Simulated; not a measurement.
# Te6SnRb2, PBE: a self-consistent calculation at fixed positions

Program: an electronic-structure code (development build), plane waves with its own PAW datasets. The cell is a known structure type with other elements put in, then strained and with its atoms displaced. It was generated, and needn't be a real material.

## Input

Lengths are in Å, energies in eV and positions fractional. Keys for the starting density, mixing and convergence are left out.

```yaml
crystal:
  lattice:
    - [-0.073717, 5.400355, 5.395824]
    - [5.23147, 0.027166, 5.294941]
    - [5.357599, 5.425601, -0.098963]
  atoms:
    - { symbol: Te, position: [0.739753, 0.2629, 0.252137] }
    - { symbol: Te, position: [0.243791, 0.760523, 0.238252] }
    - { symbol: Te, position: [0.25087, 0.740129, 0.749219] }
    - { symbol: Te, position: [0.731837, 0.265546, 0.736715] }
    - { symbol: Te, position: [0.250446, 0.256932, 0.724369] }
    - { symbol: Te, position: [0.743674, 0.742122, 0.249878] }
    - { symbol: Sn, position: [0.508203, 0.509067, 0.492561] }
    - { symbol: Rb, position: [0.260275, 0.254641, 0.24508] }
    - { symbol: Rb, position: [0.746238, 0.749754, 0.74992] }
kpoints:
  mp_grid: { grid: [3, 3, 3], shift: [0.5, 0.0, 0.5] }
magnetization:
  spin_polarized: false
scf:
  occupations: { method: fermi_dirac, width: 0.0233 }
  lower_state_search: "off"
hamiltonian:
  pseudopotentials: { kind: paw }
  xc: pbe
basis:
  ecutwfc: 420
```

## Result

- Free energy: -54437.8067 eV per cell, -6048.6452 eV per atom (its zero depends on the PAW datasets)
- Energy extrapolated to zero smearing: -54437.8006 eV per cell
- Valence electrons: 128
- k-points at the start of the run: 14
- Spin: not polarised

Electrons near each atom are the smooth valence density's integral over a sphere (radii in Å: Te 1.40, Sn 1.40, Rb 1.40). The spheres may overlap, only waves up to 11 Å⁻¹ are summed, and the values aren't ionic charges.

| Atom | Electrons |
|---|---|
| Te 1 | 14.07 |
| Te 2 | 14.00 |
| Te 3 | 14.07 |
| Te 4 | 14.13 |
| Te 5 | 14.01 |
| Te 6 | 14.12 |
| Sn 7 | 12.77 |
| Rb 8 | 7.47 |
| Rb 9 | 7.47 |

Long-wave Fourier components of the smooth valence density, as its integral over the cell times exp(-iG·r), in electrons:

| h k l | d, Å | Re | Im |
|---|---|---|---|
| 0 0 1 | 6.303 | -14.4 | -0.75 |
| 1 0 0 | 6.263 | -15.2 | 0.54 |
| 1 1 1 | 6.149 | -13.0 | 0.71 |
| 0 1 0 | 6.107 | -15.8 | 0.72 |
| 1 0 1 | 5.399 | 24.5 | -0.79 |
| 1 1 0 | 5.392 | 24.4 | -0.95 |
| 0 1 1 | 5.328 | 24.3 | 2.34 |
| 1 0 -1 | 3.863 | -2.00 | -0.75 |
| 2 1 1 | 3.817 | -1.84 | -6.57 |
| 0 1 -1 | 3.814 | -1.73 | 3.88 |
| 1 1 2 | 3.811 | -2.32 | 0.22 |
| 1 -1 0 | 3.774 | -1.73 | -4.05 |
| 1 2 1 | 3.721 | -2.02 | -4.13 |
| 1 1 -1 | 3.285 | -5.50 | 1.17 |

This state isn't known to be the ground state.
